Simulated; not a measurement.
# CdZnC2O6, r2SCAN: a self-consistent calculation at fixed positions

Program: an electronic-structure code (development build), plane waves with its own PAW datasets. The cell is a crystal's, with a point defect. It was generated, and needn't be a real material.

## Input

Lengths are in Å, energies in eV and positions fractional. Keys for the starting density, mixing and convergence are left out.

```yaml
crystal:
  lattice:
    - [2.431124, 4.3136, -0.078838]
    - [-2.414587, 4.304053, -0.097188]
    - [0.014514, -2.98347, 5.407622]
  atoms:
    - { symbol: Cd, position: [0.992663, 0.012059, 0.009885] }
    - { symbol: Zn, position: [0.505398, 0.492342, 0.507946] }
    - { symbol: C, position: [0.267426, 0.236481, 0.736726] }
    - { symbol: O, position: [0.727051, 0.762838, 0.240864] }
    - { symbol: C, position: [0.765606, 0.789723, 0.843344] }
    - { symbol: O, position: [0.308487, 0.761709, 0.829451] }
    - { symbol: O, position: [0.772242, 0.305703, 0.833397] }
    - { symbol: O, position: [0.223933, 0.227358, 0.148634] }
    - { symbol: O, position: [0.681272, 0.246813, 0.160845] }
    - { symbol: O, position: [0.200954, 0.731829, 0.146756] }
kpoints:
  mp_grid: { grid: [5, 5, 4], shift: [0.0, 0.5, 0.5] }
magnetization:
  spin_polarized: false
scf:
  occupations: { method: fermi_dirac }
  lower_state_search: "off"
hamiltonian:
  pseudopotentials: { kind: paw }
  xc: r2scan
basis:
  ecutwfc: 500
```

## Result

- Free energy: -15463.6520 eV per cell, -1546.3652 eV per atom (its zero depends on the PAW datasets)
- Energy extrapolated to zero smearing: -15463.5512 eV per cell
- Valence electrons: 76
- k-points at the start of the run: 50
- Spin: not polarised

Electrons near each atom are the smooth valence density's integral over a sphere (radii in Å: Cd 1.40, Zn 1.40, C 1.06, O 0.95). The spheres may overlap, only waves up to 11 Å⁻¹ are summed, and the values aren't ionic charges.

| Atom | Electrons |
|---|---|
| Cd 1 | 22.97 |
| Zn 2 | 10.91 |
| C 3 | 2.78 |
| O 4 | 5.16 |
| C 5 | 3.67 |
| O 6 | 5.54 |
| O 7 | 5.62 |
| O 8 | 5.72 |
| O 9 | 5.62 |
| O 10 | 5.89 |

Long-wave Fourier components of the smooth valence density, as its integral over the cell times exp(-iG·r), in electrons:

| h k l | d, Å | Re | Im |
|---|---|---|---|
| 0 0 1 | 5.345 | 23.4 | -3.99 |
| 1 1 -1 | 4.202 | 6.27 | -4.77 |
| 1 0 0 | 4.077 | 4.40 | 1.28 |
| 0 1 0 | 4.051 | 6.13 | -1.25 |
| 0 1 -1 | 3.773 | 23.2 | 1.03 |
| 1 0 -1 | 3.763 | 22.9 | 0.95 |
| 1 1 0 | 3.730 | 27.2 | -1.36 |
| 1 1 -2 | 2.996 | 17.9 | 1.06 |
| 1 0 1 | 2.890 | 21.5 | -2.49 |
| 0 1 1 | 2.867 | 21.0 | -3.43 |
| 0 0 2 | 2.673 | 5.14 | -5.92 |
| 0 1 -2 | 2.586 | 8.92 | -1.25 |
| 1 0 -2 | 2.573 | 11.1 | -0.06 |
| 1 1 1 | 2.523 | 12.2 | 3.10 |

This state isn't known to be the ground state.
